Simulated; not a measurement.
# Bi2Tl4Zr2S8, a composed functional: a self-consistent calculation at fixed positions

Program: an electronic-structure code (development build), plane waves with its own PAW datasets. The cell is a known structure type with other elements put in, at an estimated volume. It was generated, and needn't be a real material.

## Input

Lengths are in Å, energies in eV and positions fractional. Keys for the starting density, mixing and convergence are left out.

```yaml
crystal:
  lattice:
    - [0.0, 8.11946, 0.0]
    - [7.638559, -4.05973, 0.0]
    - [2.182952, 0.0, -6.30647]
  atoms:
    - { symbol: Bi, position: [0.62385, 0.0, 0.75] }
    - { symbol: Bi, position: [0.37615, 0.0, 0.25] }
    - { symbol: Tl, position: [0.62381, 0.4984, 0.76771] }
    - { symbol: Tl, position: [0.12541, 0.5016, 0.73229] }
    - { symbol: Tl, position: [0.37619, 0.5016, 0.23229] }
    - { symbol: Tl, position: [0.87459, 0.4984, 0.26771] }
    - { symbol: Zr, position: [0.1226, 0.0, 0.75] }
    - { symbol: Zr, position: [0.8774, 0.0, 0.25] }
    - { symbol: S, position: [0.2008, 0.1932, 0.9984] }
    - { symbol: S, position: [0.0076, 0.8068, 0.5016] }
    - { symbol: S, position: [0.7992, 0.8068, 0.0016] }
    - { symbol: S, position: [0.9924, 0.1932, 0.4984] }
    - { symbol: S, position: [0.4457, 0.2132, 0.5359] }
    - { symbol: S, position: [0.2325, 0.7868, 0.9641] }
    - { symbol: S, position: [0.5543, 0.7868, 0.4641] }
    - { symbol: S, position: [0.7675, 0.2132, 0.0359] }
kpoints:
  mp_grid: { grid: [3, 3, 3], shift: [0.0, 0.0, 0.0] }
magnetization:
  spin_polarized: false
scf:
  occupations: { method: fermi_dirac }
  lower_state_search: "off"
hamiltonian:
  pseudopotentials: { kind: paw }
  xc: { exchange: r2scan, correlation: pbe }
basis:
  ecutwfc: 500
```

## Result

- Free energy: -86295.5551 eV per cell, -5393.4722 eV per atom (its zero depends on the PAW datasets)
- Energy extrapolated to zero smearing: -86295.4014 eV per cell
- Valence electrons: 154
- k-points at the start of the run: 10
- Spin: not polarised

Electrons near each atom are the smooth valence density's integral over a sphere (radii in Å: Bi 1.40, Tl 1.40, Zr 1.40, S 1.32). The spheres may overlap, only waves up to 11 Å⁻¹ are summed, and the values aren't ionic charges.

| Atom | Electrons |
|---|---|
| Bi 1 | 12.57 |
| Bi 2 | 12.57 |
| Tl 3 | 11.18 |
| Tl 4 | 11.18 |
| Tl 5 | 11.18 |
| Tl 6 | 11.18 |
| Zr 7 | 10.00 |
| Zr 8 | 10.00 |
| S 9 | 5.44 |
| S 10 | 5.44 |
| S 11 | 5.44 |
| S 12 | 5.44 |
| S 13 | 5.38 |
| S 14 | 5.38 |
| S 15 | 5.38 |
| S 16 | 5.38 |

Long-wave Fourier components of the smooth valence density, as its integral over the cell times exp(-iG·r), in electrons:

| h k l | d, Å | Re | Im |
|---|---|---|---|
| 0 1 0 | 7.218 | 13.2 | 0.00 |
| 1 0 0 | 7.077 | 0.97 | 0.00 |
| 1 -1 0 | 7.077 | 0.97 | 0.00 |
| 1 -1 -1 | 5.135 | 0.88 | 0.00 |
| 1 0 1 | 5.135 | -0.88 | 0.00 |
| 1 0 -1 | 4.373 | 0.55 | 0.00 |
| 1 -1 1 | 4.373 | -0.55 | 0.00 |
| 1 1 0 | 4.140 | -2.47 | 0.00 |
| 1 -2 0 | 4.140 | -2.47 | 0.00 |
| 2 -1 0 | 4.060 | -2.20 | 0.00 |
| 1 -2 -1 | 4.018 | -0.21 | 0.00 |
| 1 1 1 | 4.018 | 0.21 | 0.00 |
| 0 2 0 | 3.609 | 42.6 | 0.00 |
| 2 0 0 | 3.538 | 0.69 | 0.00 |

This state isn't known to be the ground state.
